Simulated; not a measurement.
# CaZrO3, a composed functional: a self-consistent calculation at fixed positions

Program: an electronic-structure code (development build), plane waves with its own PAW datasets. The cell is disordered. It was generated, and needn't be a real material.

## Input

Lengths are in Å, energies in eV and positions fractional. Keys for the starting density, mixing and convergence are left out.

```yaml
crystal:
  lattice:
    - [3.865295, -0.120173, -0.028968]
    - [-0.251812, 4.544301, 0.571791]
    - [-0.013967, -0.116494, 3.839865]
  atoms:
    - { symbol: Ca, position: [0.82876, 0.295272, 0.538459] }
    - { symbol: Zr, position: [0.661183, 0.802788, 0.075905] }
    - { symbol: O, position: [0.131289, 0.519851, 0.995141] }
    - { symbol: O, position: [0.170226, 0.742108, 0.433589] }
    - { symbol: O, position: [0.179796, 0.943822, 0.771298] }
kpoints:
  mp_grid: { grid: [5, 4, 5], shift: [0.0, 0.0, 0.0] }
magnetization:
  spin_polarized: false
scf:
  occupations: { method: gaussian, width: 0.1963 }
  lower_state_search: "off"
hamiltonian:
  pseudopotentials: { kind: paw }
  xc: { exchange: { rpbe: 0.34, rpw86: 0.66 }, correlation: pbesol }
basis:
  ecutwfc: 420
```

## Result

- Free energy: -7770.3468 eV per cell, -1554.0694 eV per atom (its zero depends on the PAW datasets)
- Energy extrapolated to zero smearing: -7770.3054 eV per cell
- Valence electrons: 40
- k-points at the start of the run: 51
- Spin: not polarised

Electrons near each atom are the smooth valence density's integral over a sphere (radii in Å: Ca 1.40, Zr 1.40, O 0.95). The spheres may overlap, only waves up to 11 Å⁻¹ are summed, and the values aren't ionic charges.

| Atom | Electrons |
|---|---|
| Ca 1 | 8.72 |
| Zr 2 | 10.04 |
| O 3 | 5.59 |
| O 4 | 5.55 |
| O 5 | 5.61 |

Long-wave Fourier components of the smooth valence density, as the integral over the cell of the density times exp(-iG·r), in electrons:

| h k l | d, Å | Re | Im |
|---|---|---|---|
| 0 1 0 | 4.550 | 0.00 | 8.52 |
| 1 0 0 | 3.853 | 7.30 | -0.34 |
| 0 0 1 | 3.824 | 1.35 | 1.29 |
| 0 1 1 | 3.074 | 3.85 | 9.97 |
| 1 -1 0 | 3.073 | -8.89 | 2.53 |
| 1 1 0 | 2.823 | 2.40 | -2.34 |
| 0 1 -1 | 2.800 | -4.40 | 3.65 |
| 1 0 -1 | 2.717 | -6.86 | -3.70 |
| 1 0 1 | 2.712 | -0.30 | 2.09 |
| 1 -1 -1 | 2.476 | 2.90 | 6.39 |
| 1 1 1 | 2.336 | -7.72 | 6.86 |
| 1 -1 1 | 2.323 | 10.8 | 4.54 |
| 0 2 0 | 2.275 | -4.13 | 5.81 |
| 1 1 -1 | 2.212 | -13.7 | -0.65 |

This state isn't known to be the ground state.
